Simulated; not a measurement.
# Cl6S2Pt, RPBE: a self-consistent calculation at fixed positions

Program: an electronic-structure code (development build), plane waves with its own PAW datasets. The cell is disordered. It was generated, and needn't be a real material.

## Input

Lengths are in Å, energies in eV and positions fractional. Keys for the starting density, mixing and convergence are left out.

```yaml
crystal:
  lattice:
    - [5.739632, -1.545883, 0.138402]
    - [-0.795722, 6.490282, -0.530022]
    - [-0.967087, 0.428134, 6.916205]
  atoms:
    - { symbol: Cl, position: [0.135023, 0.281825, 0.292867] }
    - { symbol: Cl, position: [0.622701, 0.029737, 0.131338] }
    - { symbol: Cl, position: [0.480998, 0.923924, 0.709983] }
    - { symbol: Cl, position: [0.291074, 0.580366, 0.991174] }
    - { symbol: S, position: [0.174276, 0.844196, 0.332529] }
    - { symbol: S, position: [0.952199, 0.298778, 0.658323] }
    - { symbol: Pt, position: [0.984702, 0.881574, 0.885054] }
    - { symbol: Cl, position: [0.620733, 0.651852, 0.371541] }
    - { symbol: Cl, position: [0.537268, 0.411467, 0.7343] }
kpoints:
  mp_grid: { grid: [4, 3, 3], shift: [0.5, 0.0, 0.0] }
magnetization:
  spin_polarized: false
scf:
  occupations: { method: fermi_dirac }
  lower_state_search: "off"
hamiltonian:
  pseudopotentials: { kind: paw }
  xc: rpbe
basis:
  ecutwfc: 420
```

## Result

- Free energy: -20837.2025 eV per cell, -2315.2447 eV per atom (its zero depends on the PAW datasets)
- Energy extrapolated to zero smearing: -20836.9237 eV per cell
- Valence electrons: 72
- k-points at the start of the run: 18
- Spin: not polarised

Electrons near each atom are the smooth valence density's integral over a sphere (radii in Å: Cl 1.28, S 1.32, Pt 1.40). The spheres may overlap, only waves up to 11 Å⁻¹ are summed, and the values aren't ionic charges.

| Atom | Electrons |
|---|---|
| Cl 1 | 5.91 |
| Cl 2 | 5.94 |
| Cl 3 | 5.94 |
| Cl 4 | 5.92 |
| S 5 | 4.65 |
| S 6 | 4.66 |
| Pt 7 | 16.31 |
| Cl 8 | 5.93 |
| Cl 9 | 5.94 |

Long-wave Fourier components of the smooth valence density, as its integral over the cell times exp(-iG·r), in electrons:

| h k l | d, Å | Re | Im |
|---|---|---|---|
| 0 0 1 | 6.930 | 9.13 | 8.01 |
| 0 1 0 | 6.069 | 8.98 | 10.3 |
| 1 0 0 | 5.457 | 4.42 | -2.36 |
| 1 -1 0 | 5.143 | 8.76 | 2.54 |
| 0 1 -1 | 4.694 | 10.5 | 4.45 |
| 1 0 -1 | 4.606 | 11.0 | -4.84 |
| 0 1 1 | 4.447 | 5.37 | 10.6 |
| 1 -1 -1 | 4.305 | -4.99 | -4.09 |
| 1 0 1 | 4.027 | 3.53 | 1.38 |
| 1 -1 1 | 3.974 | 10.5 | 1.08 |
| 0 0 2 | 3.465 | -8.83 | 11.6 |
| 1 1 0 | 3.458 | 7.89 | 4.78 |
| 1 1 -1 | 3.251 | 12.5 | 7.98 |
| 1 -2 0 | 3.222 | -11.4 | -10.3 |

This state isn't known to be the ground state.
